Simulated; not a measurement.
# PrSi2Mg2, r2SCAN: a self-consistent calculation at fixed positions

Program: an electronic-structure code (development build), plane waves with its own PAW datasets. The cell is a known structure type with other elements put in, at an estimated volume. It was generated, and needn't be a real material.

## Input

Lengths are in Å, energies in eV and positions fractional. Keys for the starting density, mixing and convergence are left out.

```yaml
crystal:
  lattice:
    - [0.0, 4.202991, 0.0]
    - [4.202991, 0.0, 0.0]
    - [2.101496, 2.101496, -4.9923]
  atoms:
    - { symbol: Pr, position: [0.0, 0.0, 0.0] }
    - { symbol: Si, position: [0.3697, 0.3697, 0.2606] }
    - { symbol: Si, position: [0.6303, 0.6303, 0.7394] }
    - { symbol: Mg, position: [0.75, 0.25, 0.5] }
    - { symbol: Mg, position: [0.25, 0.75, 0.5] }
kpoints:
  mp_grid: { grid: [5, 5, 4], shift: [0.0, 0.0, 0.5] }
magnetization:
  spin_polarized: false
scf:
  occupations: { method: fermi_dirac }
  lower_state_search: standard
hamiltonian:
  pseudopotentials: { kind: paw }
  xc: r2scan
basis:
  ecutwfc: 500
```

## Result

- Free energy: -12078.8796 eV per cell, -2415.7759 eV per atom (its zero depends on the PAW datasets)
- Energy extrapolated to zero smearing: -12078.7332 eV per cell
- Valence electrons: 41
- k-points at the start of the run: 30
- Spin: not polarised

Electrons near each atom are the smooth valence density's integral over a sphere (radii in Å: Pr 1.40, Si 1.40, Mg 1.40). The spheres may overlap, only waves up to 11 Å⁻¹ are summed, and the values aren't ionic charges.

| Atom | Electrons |
|---|---|
| Pr 1 | 10.44 |
| Si 2 | 3.62 |
| Si 3 | 3.62 |
| Mg 4 | 9.59 |
| Mg 5 | 9.59 |

Long-wave Fourier components of the smooth valence density, as its integral over the cell times exp(-iG·r), in electrons:

| h k l | d, Å | Re | Im |
|---|---|---|---|
| 0 0 1 | 4.992 | -8.31 | 0.00 |
| 0 1 0 | 3.874 | 4.88 | 0.00 |
| 0 1 1 | 3.874 | 4.88 | 0.00 |
| 1 0 0 | 3.874 | 4.88 | 0.00 |
| 1 0 1 | 3.874 | 4.88 | 0.00 |
| 1 1 1 | 2.972 | -6.58 | 0.00 |
| 1 -1 0 | 2.972 | -6.57 | 0.00 |
| 0 1 2 | 2.609 | 5.57 | 0.00 |
| 1 0 2 | 2.609 | 5.57 | 0.00 |
| 0 1 -1 | 2.609 | 5.58 | 0.00 |
| 1 0 -1 | 2.609 | 5.58 | 0.00 |
| 1 1 2 | 2.554 | 17.3 | 0.00 |
| 1 -1 1 | 2.554 | 17.3 | 0.00 |
| 1 -1 -1 | 2.554 | 17.3 | 0.00 |

This state isn't known to be the ground state.
